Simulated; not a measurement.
# Mg3NF3, r2SCAN: a self-consistent calculation at fixed positions

Program: an electronic-structure code (development build), plane waves with its own PAW datasets. The cell matches entry 1528307 of the Crystallography Open Database, at 1.017 times its volume per atom.

## Input

Lengths are in Å, energies in eV and positions fractional. Keys for the starting density, mixing and convergence are left out.

```yaml
crystal:
  lattice:
    - [4.240318, 0.0, 0.0]
    - [0.0, 4.240318, 0.0]
    - [0.0, 0.0, 4.240318]
  atoms:
    - { symbol: Mg, position: [0.0, 0.5, 0.5] }
    - { symbol: Mg, position: [0.5, 0.0, 0.5] }
    - { symbol: Mg, position: [0.5, 0.5, 0.0] }
    - { symbol: "N", position: [0.5, 0.5, 0.5] }
    - { symbol: F, position: [0.5, 0.0, 0.0] }
    - { symbol: F, position: [0.0, 0.5, 0.0] }
    - { symbol: F, position: [0.0, 0.0, 0.5] }
kpoints:
  mp_grid: { grid: [4, 4, 4], shift: [0.0, 0.0, 0.0] }
magnetization:
  spin_polarized: false
scf:
  occupations: { method: fermi_dirac }
  lower_state_search: "off"
hamiltonian:
  pseudopotentials: { kind: paw }
  xc: r2scan
basis:
  ecutwfc: 500
```

## Result

- Free energy: -8604.2809 eV per cell, -1229.1830 eV per atom (its zero depends on the PAW datasets)
- Energy extrapolated to zero smearing: -8604.2809 eV per cell
- Valence electrons: 56
- k-points at the start of the run: 10
- Spin: not polarised

Electrons near each atom are the smooth valence density's integral over a sphere (radii in Å: Mg 1.40, N 1.02, F 0.96). The spheres may overlap, only waves up to 11 Å⁻¹ are summed, and the values aren't ionic charges.

| Atom | Electrons |
|---|---|
| Mg 1 | 9.50 |
| Mg 2 | 9.50 |
| Mg 3 | 9.50 |
| N 4 | 5.02 |
| F 5 | 6.78 |
| F 6 | 6.78 |
| F 7 | 6.78 |

Long-wave Fourier components of the smooth valence density, as its integral over the cell times exp(-iG·r), in electrons:

| h k l | d, Å | Re | Im |
|---|---|---|---|
| 0 0 1 | 4.240 | -6.30 | 0.00 |
| 0 1 0 | 4.240 | -6.30 | 0.00 |
| 1 0 0 | 4.240 | -6.30 | 0.00 |
| 0 1 1 | 2.998 | -8.88 | 0.00 |
| 0 1 -1 | 2.998 | -8.88 | 0.00 |
| 1 0 1 | 2.998 | -8.88 | 0.00 |
| 1 0 -1 | 2.998 | -8.88 | 0.00 |
| 1 1 0 | 2.998 | -8.88 | 0.00 |
| 1 -1 0 | 2.998 | -8.88 | 0.00 |
| 1 1 1 | 2.448 | 1.95 | 0.00 |
| 1 1 -1 | 2.448 | 1.95 | 0.00 |
| 1 -1 1 | 2.448 | 1.95 | 0.00 |
| 1 -1 -1 | 2.448 | 1.95 | 0.00 |
| 0 0 2 | 2.120 | 33.1 | 0.00 |

This state isn't known to be the ground state.
